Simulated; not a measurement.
# TmB2Co3, PBE +U: a self-consistent calculation at fixed positions

Program: an electronic-structure code (development build), plane waves with its own PAW datasets. The cell is a known structure type with other elements put in, at an estimated volume. It was generated, and needn't be a real material.

## Input

Lengths are in Å, energies in eV and positions fractional. Keys for the starting density, mixing and convergence are left out.

```yaml
crystal:
  lattice:
    - [2.47708004, 4.29042582, 0.0]
    - [-2.47708004, 4.29042582, 0.0]
    - [0.0, 0.0, 2.96722357]
  atoms:
    - { symbol: Tm, position: [0.0, 0.0, 0.0], spin: 2.0 }
    - { symbol: B, position: [0.3333, 0.3334, 0.0] }
    - { symbol: B, position: [0.6666, 0.6667, 0.0] }
    - { symbol: Co, position: [0.5, 0.5, 0.5], spin: 3.0 }
    - { symbol: Co, position: [0.5, 0.0, 0.5], spin: 3.0 }
    - { symbol: Co, position: [0.0, 0.5, 0.5], spin: 3.0 }
kpoints:
  mp_grid: { grid: [4, 4, 6], shift: [0.0, 0.0, 0.5] }
magnetization:
  spin_polarized: true
scf:
  occupations: { method: fermi_dirac }
hamiltonian:
  pseudopotentials: { kind: paw }
  xc: pbe
  hubbard:
    projectors: all-electron-ortho-atomic
    sites: [{ species: Tm, l: f, u_eff: 2.97 }]
basis:
  ecutwfc: 420
```

## Result

- Free energy: -28603.9005 eV per cell, -4767.3167 eV per atom (its zero depends on the PAW datasets)
- Energy extrapolated to zero smearing: -28603.8235 eV per cell
- Valence electrons: 80
- k-points at the start of the run: 48 (the crystal's symmetry wasn't imposed)
- Spin: collinear
- Total spin moment of the cell: about 1.8 μB

Electrons near each atom are the smooth valence density's integral over a sphere (radii in Å: Tm 1.40, B 1.15, Co 1.39). The spheres may overlap, only waves up to 11 Å⁻¹ are summed, and the values aren't ionic charges. The spin moments are the program's own, from other spheres that don't overlap.

| Atom | Electrons | Spin moment, μB |
|---|---|---|
| Tm 1 | 20.98 | 1.74 |
| B 2 | 3.14 | 0.00 |
| B 3 | 3.14 | 0.00 |
| Co 4 | 17.52 | 0.00 |
| Co 5 | 17.52 | 0.03 |
| Co 6 | 17.52 | 0.03 |

Eigenvalues of the Hubbard occupation matrices (spin up; spin down):

- Tm 1 4f: 1.00 1.00 1.00 1.00 1.00 1.00 1.00; 0.02 0.27 0.99 1.00 1.00 1.00 1.00

Long-wave Fourier components of the smooth valence density, as its integral over the cell times exp(-iG·r), in electrons:

| h k l | d, Å | Re | Im |
|---|---|---|---|
| 0 1 0 | 4.290 | 2.00 | 0.00 |
| 1 0 0 | 4.290 | 2.00 | 0.00 |
| 1 1 0 | 4.290 | 2.00 | 0.00 |
| 0 0 1 | 2.967 | -19.4 | 0.00 |
| 1 -1 0 | 2.477 | 4.33 | 0.00 |
| 1 2 0 | 2.477 | 4.33 | 0.00 |
| 2 1 0 | 2.477 | 4.33 | 0.00 |
| 0 1 1 | 2.440 | 23.9 | 0.00 |
| 0 1 -1 | 2.440 | 23.9 | 0.00 |
| 1 0 1 | 2.440 | 23.9 | 0.00 |
| 1 0 -1 | 2.440 | 23.9 | 0.00 |
| 1 1 1 | 2.440 | 23.9 | 0.00 |
| 1 1 -1 | 2.440 | 23.9 | 0.00 |
| 0 2 0 | 2.145 | 41.9 | 0.00 |

This state isn't known to be the ground state. An open f shell has many self-consistent states, and a run often ends in a higher one.
